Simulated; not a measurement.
# RuNSi2Gd2, PBE: a self-consistent calculation at fixed positions

Program: an electronic-structure code (development build), plane waves with its own PAW datasets. The cell is a crystal's, with a point defect. It was generated, and needn't be a real material.

## Input

Lengths are in Å, energies in eV and positions fractional. Keys for the starting density, mixing and convergence are left out.

```yaml
crystal:
  lattice:
    - [4.00608, -0.023337, -0.015025]
    - [-0.023337, 4.110903, -0.016773]
    - [-0.023713, -0.026472, 6.341392]
  atoms:
    - { symbol: Ru, position: [0.756035, 0.302452, 0.011197] }
    - { symbol: "N", position: [0.242183, 0.769206, 0.993062] }
    - { symbol: Si, position: [0.285641, 0.239484, 0.174455] }
    - { symbol: Si, position: [0.769954, 0.791513, 0.843496] }
    - { symbol: Gd, position: [0.265766, 0.2546, 0.672582] }
    - { symbol: Gd, position: [0.741762, 0.74563, 0.328969] }
kpoints:
  mp_grid: { grid: [5, 5, 3], shift: [0.5, 0.0, 0.5] }
magnetization:
  spin_polarized: false
scf:
  occupations: { method: fermi_dirac }
  lower_state_search: "off"
hamiltonian:
  pseudopotentials: { kind: paw }
  xc: pbe
basis:
  ecutwfc: 420
```

## Result

- Free energy: -26185.1079 eV per cell, -4364.1846 eV per atom (its zero depends on the PAW datasets)
- Energy extrapolated to zero smearing: -26184.2994 eV per cell
- Valence electrons: 65
- k-points at the start of the run: 38
- Spin: not polarised

Electrons near each atom are the smooth valence density's integral over a sphere (radii in Å: Ru 1.40, N 1.02, Si 1.40, Gd 1.40). The spheres may overlap, only waves up to 11 Å⁻¹ are summed, and the values aren't ionic charges.

| Atom | Electrons |
|---|---|
| Ru 1 | 15.84 |
| N 2 | 4.58 |
| Si 3 | 3.85 |
| Si 4 | 3.78 |
| Gd 5 | 15.94 |
| Gd 6 | 15.99 |

Long-wave Fourier components of the smooth valence density, as its integral over the cell times exp(-iG·r), in electrons:

| h k l | d, Å | Re | Im |
|---|---|---|---|
| 0 0 1 | 6.341 | 7.11 | -0.92 |
| 0 1 0 | 4.111 | -3.49 | -7.62 |
| 1 0 0 | 4.006 | -1.54 | 8.13 |
| 0 1 -1 | 3.462 | -19.8 | -7.18 |
| 0 1 1 | 3.436 | 14.7 | -6.14 |
| 1 0 -1 | 3.398 | -17.5 | 7.23 |
| 1 0 1 | 3.375 | 20.1 | 7.11 |
| 0 0 2 | 3.171 | -0.06 | -0.87 |
| 1 -1 0 | 2.886 | 10.0 | -3.90 |
| 1 1 0 | 2.852 | -9.90 | -2.54 |
| 1 -1 1 | 2.627 | -18.8 | -2.34 |
| 1 -1 -1 | 2.626 | -19.5 | -3.27 |
| 1 1 -1 | 2.612 | 20.9 | -2.88 |
| 1 1 1 | 2.591 | 16.7 | -3.58 |

This state isn't known to be the ground state.
